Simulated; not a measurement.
# V2As2P, r2SCAN with spin-orbit coupling: a self-consistent calculation at fixed positions

Program: an electronic-structure code (development build), plane waves with its own PAW datasets. The cell is a crystal's, with a point defect. It was generated, and needn't be a real material.

## Input

Lengths are in Å, energies in eV and positions fractional. Keys for the starting density, mixing and convergence are left out.

```yaml
crystal:
  lattice:
    - [1.724211, 3.000122, 0.140793]
    - [-1.755166, 3.017993, 0.066976]
    - [0.144385, 0.234629, 7.294372]
  atoms:
    - { symbol: V, position: [0.991198, 0.999043, 0.014551], spin: 2, spin_axis: [0.01978, 0.03214, 0.99929] }
    - { symbol: V, position: [0.929504, 0.990546, 0.512258], spin: 2, spin_axis: [0.01978, 0.03214, 0.99929] }
    - { symbol: As, position: [0.345185, 0.341915, 0.237547] }
    - { symbol: As, position: [0.743974, 0.617219, 0.73344] }
    - { symbol: P, position: [0.63742, 0.676445, 0.261031] }
kpoints:
  mp_grid: { grid: [6, 6, 3], shift: [0.5, 0.0, 0.0] }
magnetization:
  noncollinear: true
  spin_orbit: true
scf:
  occupations: { method: gaussian, width: 0.195 }
hamiltonian:
  pseudopotentials: { kind: paw_fr }
  xc: r2scan
basis:
  ecutwfc: 500
```

## Result

- Free energy: -16309.0355 eV per cell, -3261.8071 eV per atom (its zero depends on the PAW datasets)
- Energy extrapolated to zero smearing: -16308.9951 eV per cell
- Valence electrons: 61
- k-points at the start of the run: 108
- Spin: spinor wavefunctions
- Total spin moment of the cell: about (0.1, 0.1, 4.6) μB

Electrons near each atom are the smooth valence density's integral over a sphere (radii in Å: V 1.40, As 1.40, P 1.39). The spheres may overlap, only waves up to 11 Å⁻¹ are summed, and the values aren't ionic charges. The spin moments are the program's own, under a smooth weight round each atom that overlaps its neighbours', so an atom can show some of a neighbour's spin and they needn't add up to the total.

| Atom | Electrons | Spin moment (x, y, z), μB |
|---|---|---|
| V 1 | 12.15 | 0.04, 0.07, 2.10 |
| V 2 | 12.24 | 0.04, 0.06, 1.92 |
| As 3 | 15.62 | 0.00, 0.00, 0.04 |
| As 4 | 14.24 | 0.00, 0.00, -0.10 |
| P 5 | 6.27 | 0.00, 0.00, 0.01 |

Long-wave Fourier components of the smooth valence density, as its integral over the cell times exp(-iG·r), in electrons:

| h k l | d, Å | Re | Im |
|---|---|---|---|
| 0 0 1 | 7.277 | -0.67 | -4.28 |
| 0 0 2 | 3.639 | -6.09 | -7.02 |
| 0 1 0 | 3.026 | 2.98 | 0.56 |
| 1 1 0 | 3.004 | 4.66 | 4.51 |
| 1 0 0 | 2.994 | 8.70 | 7.27 |
| 1 1 1 | 2.845 | 16.0 | -3.91 |
| 1 0 1 | 2.838 | -16.3 | 1.22 |
| 0 1 -1 | 2.796 | 13.5 | -0.55 |
| 0 1 1 | 2.791 | -12.7 | -3.15 |
| 1 1 -1 | 2.713 | -12.9 | 0.35 |
| 1 0 -1 | 2.704 | 16.6 | -10.2 |
| 0 0 3 | 2.426 | 0.82 | 0.90 |
| 1 1 2 | 2.397 | 22.4 | 2.54 |
| 1 0 2 | 2.394 | 19.9 | -0.27 |

This state isn't known to be the ground state.
